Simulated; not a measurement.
# CoF2, r2SCAN: a self-consistent calculation at fixed positions

Program: an electronic-structure code (development build), plane waves with its own PAW datasets. The cell is a known structure type with other elements put in, then strained and with its atoms displaced. It was generated, and needn't be a real material.

## Input

Lengths are in Å, energies in eV and positions fractional. Keys for the starting density, mixing and convergence are left out.

```yaml
crystal:
  lattice:
    - [1.432627, 2.440014, 0.033297]
    - [-1.232976, 2.324746, -0.018136]
    - [0.086371, 0.014699, 4.641735]
  atoms:
    - { symbol: Co, position: [0.019497, 0.015354, 0.989942] }
    - { symbol: F, position: [0.343651, 0.347039, 0.270431] }
    - { symbol: F, position: [0.700048, 0.638645, 0.731553] }
kpoints:
  mp_grid: { grid: [7, 8, 4], shift: [0.0, 0.5, 0.5] }
magnetization:
  spin_polarized: true
scf:
  occupations: { method: fermi_dirac }
hamiltonian:
  pseudopotentials: { kind: paw }
  xc: r2scan
basis:
  ecutwfc: 500
```

## Result

- Free energy: -6750.7349 eV per cell, -2250.2450 eV per atom (its zero depends on the PAW datasets)
- Energy extrapolated to zero smearing: -6750.7264 eV per cell
- Valence electrons: 31
- k-points at the start of the run: 112
- Spin: collinear
- Total spin moment of the cell: about 3.0 μB

Electrons near each atom are the smooth valence density's integral over a sphere (radii in Å: Co 1.39, F 0.96). The spheres may overlap, only waves up to 11 Å⁻¹ are summed, and the values aren't ionic charges. The spin moments are the program's own, from other spheres that don't overlap.

| Atom | Electrons | Spin moment, μB |
|---|---|---|
| Co 1 | 17.01 | 2.50 |
| F 2 | 6.75 | 0.15 |
| F 3 | 6.79 | 0.16 |

Long-wave Fourier components of the smooth valence density, as the integral over the cell of the density times exp(-iG·r), in electrons:

| h k l | d, Å | Re | Im |
|---|---|---|---|
| 0 0 1 | 4.639 | 12.9 | 0.91 |
| 1 0 0 | 2.408 | 6.79 | -0.77 |
| 1 1 0 | 2.376 | 6.42 | -1.98 |
| 0 0 2 | 2.320 | 1.83 | 1.49 |
| 0 1 0 | 2.240 | 4.97 | -1.25 |
| 1 0 1 | 2.169 | 3.03 | 0.43 |
| 1 1 1 | 2.118 | 17.9 | -2.34 |
| 1 1 -1 | 2.111 | 2.64 | -2.20 |
| 1 0 -1 | 2.106 | 17.7 | -2.89 |
| 0 1 -1 | 2.041 | 16.7 | -1.20 |
| 0 1 1 | 1.994 | 3.92 | -0.55 |
| 1 0 2 | 1.701 | 12.5 | -0.59 |
| 1 1 2 | 1.663 | 9.50 | -0.89 |
| 1 1 -2 | 1.657 | 11.7 | -3.07 |

This state isn't known to be the ground state.
